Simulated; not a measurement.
# Bi4O6, a composed functional: a self-consistent calculation at fixed positions

Program: an electronic-structure code (development build), plane waves with its own PAW datasets. The cell matches entry 1010311 of the Crystallography Open Database, at 0.949 times its volume per atom.

## Input

Lengths are in Å, energies in eV and positions fractional. Keys for the starting density, mixing and convergence are left out.

```yaml
crystal:
  lattice:
    - [5.428522, 0.0, 0.0]
    - [0.0, 5.428522, 0.0]
    - [0.0, 0.0, 5.428522]
  atoms:
    - { symbol: Bi, position: [0.5, 0.5, 0.5] }
    - { symbol: Bi, position: [0.5, 0.0, 0.0] }
    - { symbol: Bi, position: [0.0, 0.0, 0.5] }
    - { symbol: Bi, position: [0.0, 0.5, 0.0] }
    - { symbol: O, position: [0.25, 0.75, 0.75] }
    - { symbol: O, position: [0.25, 0.75, 0.25] }
    - { symbol: O, position: [0.75, 0.25, 0.75] }
    - { symbol: O, position: [0.25, 0.25, 0.75] }
    - { symbol: O, position: [0.75, 0.25, 0.25] }
    - { symbol: O, position: [0.75, 0.75, 0.25] }
kpoints:
  mp_grid: { grid: [4, 4, 4], shift: [0.0, 0.0, 0.0] }
magnetization:
  spin_polarized: false
scf:
  occupations: { method: fermi_dirac }
  lower_state_search: "off"
hamiltonian:
  pseudopotentials: { kind: paw }
  xc: { exchange: { rpbe: 0.52, b88: 0.48 }, correlation: pbe }
basis:
  ecutwfc: 420
```

## Result

- Free energy: -53110.4295 eV per cell, -5311.0430 eV per atom (its zero depends on the PAW datasets)
- Energy extrapolated to zero smearing: -53110.3677 eV per cell
- Valence electrons: 96
- k-points at the start of the run: 10
- Spin: not polarised

Electrons near each atom are the smooth valence density's integral over a sphere (radii in Å: Bi 1.40, O 0.95). The spheres may overlap, only waves up to 11 Å⁻¹ are summed, and the values aren't ionic charges.

| Atom | Electrons |
|---|---|
| Bi 1 | 12.68 |
| Bi 2 | 12.68 |
| Bi 3 | 12.68 |
| Bi 4 | 12.68 |
| O 5 | 5.64 |
| O 6 | 5.64 |
| O 7 | 5.64 |
| O 8 | 5.64 |
| O 9 | 5.64 |
| O 10 | 5.64 |

Long-wave Fourier components of the smooth valence density, as the integral over the cell of the density times exp(-iG·r), in electrons:

| h k l | d, Å | Re | Im |
|---|---|---|---|
| 0 1 1 | 3.838 | 10.4 | 0.00 |
| 0 1 -1 | 3.838 | -10.4 | 0.00 |
| 1 0 1 | 3.838 | 10.4 | 0.00 |
| 1 0 -1 | 3.838 | -10.4 | 0.00 |
| 1 1 0 | 3.838 | 10.4 | 0.00 |
| 1 -1 0 | 3.838 | -10.4 | 0.00 |
| 1 1 1 | 3.134 | -32.9 | 0.00 |
| 1 1 -1 | 3.134 | -32.9 | 0.00 |
| 1 -1 1 | 3.134 | -32.9 | 0.00 |
| 1 -1 -1 | 3.134 | -32.9 | 0.00 |
| 0 0 2 | 2.714 | 2.85 | 0.00 |
| 0 2 0 | 2.714 | 2.85 | 0.00 |
| 2 0 0 | 2.714 | 2.85 | 0.00 |
| 1 1 2 | 2.216 | -6.84 | 0.00 |

This state isn't known to be the ground state.
